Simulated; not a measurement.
# Pd2As4Tm2, PBE: a self-consistent calculation at fixed positions

Program: an electronic-structure code (development build), plane waves with its own PAW datasets. The cell is a known structure type with other elements put in, then strained and with its atoms displaced. It was generated, and needn't be a real material.

## Input

Lengths are in Å, energies in eV and positions fractional. Keys for the starting density, mixing and convergence are left out.

```yaml
crystal:
  lattice:
    - [4.405352, -0.026622, -0.027831]
    - [2.233184, -5.256312, -0.049514]
    - [0.042021, -0.046904, -6.87326]
  atoms:
    - { symbol: Pd, position: [0.790998, 0.426689, 0.767577] }
    - { symbol: Pd, position: [0.257914, 0.601083, 0.254974] }
    - { symbol: As, position: [0.315702, 0.307591, 0.91604] }
    - { symbol: As, position: [0.601943, 0.746532, 0.421795] }
    - { symbol: As, position: [0.664312, 0.753582, 0.045841] }
    - { symbol: As, position: [0.377759, 0.21835, 0.579551] }
    - { symbol: Tm, position: [0.081623, 0.832087, 0.734671] }
    - { symbol: Tm, position: [0.918044, 0.141885, 0.24568] }
kpoints:
  mp_grid: { grid: [5, 4, 3], shift: [0.5, 0.5, 0.5] }
magnetization:
  spin_polarized: false
scf:
  occupations: { method: fermi_dirac }
  lower_state_search: "off"
hamiltonian:
  pseudopotentials: { kind: paw }
  xc: pbe
basis:
  ecutwfc: 420
```

## Result

- Free energy: -59197.4639 eV per cell, -7399.6830 eV per atom (its zero depends on the PAW datasets)
- Energy extrapolated to zero smearing: -59197.0824 eV per cell
- Valence electrons: 142
- k-points at the start of the run: 30
- Spin: not polarised

Electrons near each atom are the smooth valence density's integral over a sphere (radii in Å: Pd 1.40, As 1.40, Tm 1.40). The spheres may overlap, only waves up to 11 Å⁻¹ are summed, and the values aren't ionic charges.

| Atom | Electrons |
|---|---|
| Pd 1 | 17.48 |
| Pd 2 | 17.41 |
| As 3 | 14.26 |
| As 4 | 14.21 |
| As 5 | 14.06 |
| As 6 | 14.13 |
| Tm 7 | 20.89 |
| Tm 8 | 20.84 |

Long-wave Fourier components of the smooth valence density, as its integral over the cell times exp(-iG·r), in electrons:

| h k l | d, Å | Re | Im |
|---|---|---|---|
| 0 0 1 | 6.872 | 0.71 | 2.93 |
| 0 1 0 | 5.242 | -6.12 | 5.26 |
| 0 1 1 | 4.196 | -2.11 | -6.06 |
| 0 1 -1 | 4.141 | -11.5 | 3.34 |
| 1 1 0 | 4.078 | 8.98 | -0.64 |
| 1 0 0 | 4.044 | 5.79 | -2.25 |
| 1 1 1 | 3.533 | -8.31 | -8.45 |
| 1 0 1 | 3.495 | 10.7 | 7.74 |
| 1 1 -1 | 3.482 | 1.65 | 10.7 |
| 1 0 -1 | 3.476 | -0.97 | 0.45 |
| 0 0 2 | 3.436 | -32.4 | 2.93 |
| 0 1 2 | 2.892 | 0.85 | -8.87 |
| 0 1 -2 | 2.856 | 1.42 | 10.6 |
| 1 2 0 | 2.754 | 11.4 | 5.59 |

This state isn't known to be the ground state.
